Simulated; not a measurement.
# MnSe, r2SCAN0: a self-consistent calculation at fixed positions

Program: an electronic-structure code (development build), plane waves with its own PAW datasets. The cell matches entry 1010116 of the Crystallography Open Database, at 0.982 times its volume per atom.

## Input

Lengths are in Å, energies in eV and positions fractional. Keys for the starting density, mixing and convergence are left out.

```yaml
crystal:
  lattice:
    - [0.0, 2.70357809, 2.70357809]
    - [2.70357809, 0.0, 2.70357809]
    - [2.70357809, 2.70357809, 0.0]
  atoms:
    - { symbol: Mn, position: [0.0, 0.0, 0.0], spin: 4.5 }
    - { symbol: Se, position: [0.5, 0.5, 0.5] }
kpoints:
  mp_grid: { grid: [6, 6, 6], shift: [0, 0, 0] }
magnetization:
  spin_polarized: true
scf:
  occupations: { method: fermi_dirac }
hamiltonian:
  pseudopotentials: { kind: paw }
  xc: r2scan0
basis:
  ecutwfc: 500
```

## Result

- Free energy: -9382.4523 eV per cell, -4691.2261 eV per atom (its zero depends on the PAW datasets)
- Energy extrapolated to zero smearing: -9382.4523 eV per cell
- Valence electrons: 31
- k-points at the start of the run: 16
- Spin: collinear
- Total spin moment of the cell: about 5.0 μB

Electrons near each atom are the smooth valence density's integral over a sphere (radii in Å: Mn 1.40, Se 1.40). The spheres may overlap, only waves up to 11 Å⁻¹ are summed, and the values aren't ionic charges. The spin moments are the program's own, from other spheres that don't overlap.

| Atom | Electrons | Spin moment, μB |
|---|---|---|
| Mn 1 | 13.86 | 4.60 |
| Se 2 | 15.29 | 0.12 |

Long-wave Fourier components of the smooth valence density, as its integral over the cell times exp(-iG·r), in electrons:

| h k l | d, Å | Re | Im |
|---|---|---|---|
| 0 0 1 | 3.122 | -0.72 | 0.00 |
| 0 1 0 | 3.122 | -0.72 | 0.00 |
| 1 0 0 | 3.122 | -0.72 | 0.00 |
| 1 1 1 | 3.122 | -0.72 | 0.00 |
| 0 1 1 | 2.704 | 19.8 | 0.00 |
| 1 0 1 | 2.704 | 19.8 | 0.00 |
| 1 1 0 | 2.704 | 19.8 | 0.00 |
| 0 1 -1 | 1.912 | 14.7 | 0.00 |
| 1 0 -1 | 1.912 | 14.7 | 0.00 |
| 1 1 2 | 1.912 | 14.7 | 0.00 |
| 1 2 1 | 1.912 | 14.7 | 0.00 |
| 1 -1 0 | 1.912 | 14.7 | 0.00 |
| 2 1 1 | 1.912 | 14.7 | 0.00 |
| 0 1 2 | 1.630 | -0.13 | 0.00 |

This state isn't known to be the ground state.
